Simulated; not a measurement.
# RbCd4As3, BLYP: a self-consistent calculation at fixed positions

Program: an electronic-structure code (development build), plane waves with its own PAW datasets. The cell is strained, with displaced atoms. It was generated, and needn't be a real material.

## Input

Lengths are in Å, energies in eV and positions fractional. Keys for the starting density, mixing and convergence are left out.

```yaml
crystal:
  lattice:
    - [4.654391, 0.085335, -0.050403]
    - [-2.253293, 3.872698, -0.042254]
    - [-2.441264, 1.048106, 12.390364]
  atoms:
    - { symbol: Rb, position: [0.485656, 0.45542, 0.500099] }
    - { symbol: Cd, position: [0.108363, 0.953275, 0.251344] }
    - { symbol: Cd, position: [0.932557, 0.084312, 0.744936] }
    - { symbol: Cd, position: [0.262763, 0.68686, 0.890933] }
    - { symbol: Cd, position: [0.720982, 0.310876, 0.100995] }
    - { symbol: As, position: [0.204745, 0.814699, 0.685487] }
    - { symbol: As, position: [0.761995, 0.234346, 0.313808] }
    - { symbol: As, position: [0.01518, 0.989079, 0.002751] }
kpoints:
  mp_grid: { grid: [5, 5, 2], shift: [0.5, 0.5, 0.5] }
magnetization:
  spin_polarized: false
scf:
  occupations: { method: fermi_dirac }
  lower_state_search: "off"
hamiltonian:
  pseudopotentials: { kind: paw }
  xc: blyp
basis:
  ecutwfc: 420
```

## Result

- Free energy: -50961.7513 eV per cell, -6370.2189 eV per atom (its zero depends on the PAW datasets)
- Energy extrapolated to zero smearing: -50961.7464 eV per cell
- Valence electrons: 134
- k-points at the start of the run: 25
- Spin: not polarised

Electrons near each atom are the smooth valence density's integral over a sphere (radii in Å: Rb 1.40, Cd 1.40, As 1.40). The spheres may overlap, only waves up to 11 Å⁻¹ are summed, and the values aren't ionic charges.

| Atom | Electrons |
|---|---|
| Rb 1 | 7.48 |
| Cd 2 | 18.72 |
| Cd 3 | 18.79 |
| Cd 4 | 18.71 |
| Cd 5 | 18.69 |
| As 6 | 14.15 |
| As 7 | 14.05 |
| As 8 | 13.96 |

Long-wave Fourier components of the smooth valence density, as its integral over the cell times exp(-iG·r), in electrons:

| h k l | d, Å | Re | Im |
|---|---|---|---|
| 0 0 1 | 12.380 | 24.6 | 0.48 |
| 0 0 2 | 6.190 | -25.1 | -0.93 |
| 0 0 3 | 4.127 | 18.2 | -1.34 |
| 1 0 0 | 4.024 | 32.9 | -4.82 |
| 1 0 -1 | 4.000 | -12.2 | -5.58 |
| 1 -1 -1 | 3.913 | 18.9 | -1.60 |
| 0 1 0 | 3.904 | 28.7 | -5.05 |
| 1 -1 0 | 3.849 | -12.8 | -9.73 |
| 0 1 1 | 3.802 | -20.9 | 3.41 |
| 1 0 1 | 3.675 | 34.3 | 4.27 |
| 0 1 -1 | 3.649 | 29.6 | 1.08 |
| 1 -1 -2 | 3.624 | 26.6 | 3.42 |
| 1 0 -2 | 3.620 | -36.3 | 4.10 |
| 1 -1 1 | 3.476 | -31.6 | 1.09 |

This state isn't known to be the ground state.
